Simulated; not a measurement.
# Ru2O4, BLYP with spin-orbit coupling: a self-consistent calculation at fixed positions

Program: an electronic-structure code (development build), plane waves with its own PAW datasets. The cell is strained, with displaced atoms. It was generated, and needn't be a real material.

## Input

Lengths are in Å, energies in eV and positions fractional. Keys for the starting density, mixing and convergence are left out.

```yaml
crystal:
  lattice:
    - [4.373786, 0.012568, 0.023745]
    - [0.012568, 4.437002, -0.039071]
    - [0.016395, -0.026977, 3.043576]
  atoms:
    - { symbol: Ru, position: [0.016015, 0.002138, 0.985169], spin: 2, spin_axis: [0.00539, -0.00886, 0.99995] }
    - { symbol: Ru, position: [0.506398, 0.487664, 0.519884], spin: 2, spin_axis: [0.00539, -0.00886, 0.99995] }
    - { symbol: O, position: [0.325948, 0.316246, 0.020963] }
    - { symbol: O, position: [0.21639, 0.810436, 0.521211] }
    - { symbol: O, position: [0.714356, 0.680872, 0.027008] }
    - { symbol: O, position: [0.809046, 0.181121, 0.517822] }
kpoints:
  mp_grid: { grid: [4, 4, 6], shift: [0.5, 0.0, 0.5] }
magnetization:
  noncollinear: true
  spin_orbit: true
scf:
  occupations: { method: fermi_dirac }
hamiltonian:
  pseudopotentials: { kind: paw_fr }
  xc: blyp
basis:
  ecutwfc: 420
```

## Result

- Free energy: -14061.4847 eV per cell, -2343.5808 eV per atom (its zero depends on the PAW datasets)
- Energy extrapolated to zero smearing: -14061.4237 eV per cell
- Valence electrons: 56
- k-points at the start of the run: 96
- Spin: spinor wavefunctions, with every site's spin moment under 0.01 μB

Electrons near each atom are the smooth valence density's integral over a sphere (radii in Å: Ru 1.40, O 0.95). The spheres may overlap, only waves up to 11 Å⁻¹ are summed, and the values aren't ionic charges.

| Atom | Electrons |
|---|---|
| Ru 1 | 16.14 |
| Ru 2 | 16.35 |
| O 3 | 5.87 |
| O 4 | 5.84 |
| O 5 | 5.79 |
| O 6 | 5.85 |

Long-wave Fourier components of the smooth valence density, as the integral over the cell of the density times exp(-iG·r), in electrons:

| h k l | d, Å | Re | Im |
|---|---|---|---|
| 0 1 0 | 4.436 | -0.14 | -1.02 |
| 1 0 0 | 4.373 | -0.61 | -0.50 |
| 1 1 0 | 3.124 | 22.1 | -0.49 |
| 1 -1 0 | 3.106 | 21.5 | -2.48 |
| 0 0 1 | 3.043 | 0.01 | 1.84 |
| 0 1 -1 | 2.530 | 9.53 | -0.21 |
| 1 0 1 | 2.511 | 11.3 | -0.24 |
| 0 1 1 | 2.489 | 9.59 | 0.99 |
| 1 0 -1 | 2.485 | 10.5 | -1.01 |
| 0 2 0 | 2.218 | 4.30 | 0.54 |
| 1 -1 1 | 2.196 | 11.7 | -1.45 |
| 2 0 0 | 2.187 | 2.63 | 0.33 |
| 1 1 -1 | 2.185 | -11.4 | -3.10 |
| 1 1 1 | 2.175 | -11.2 | 2.91 |

This state isn't known to be the ground state.
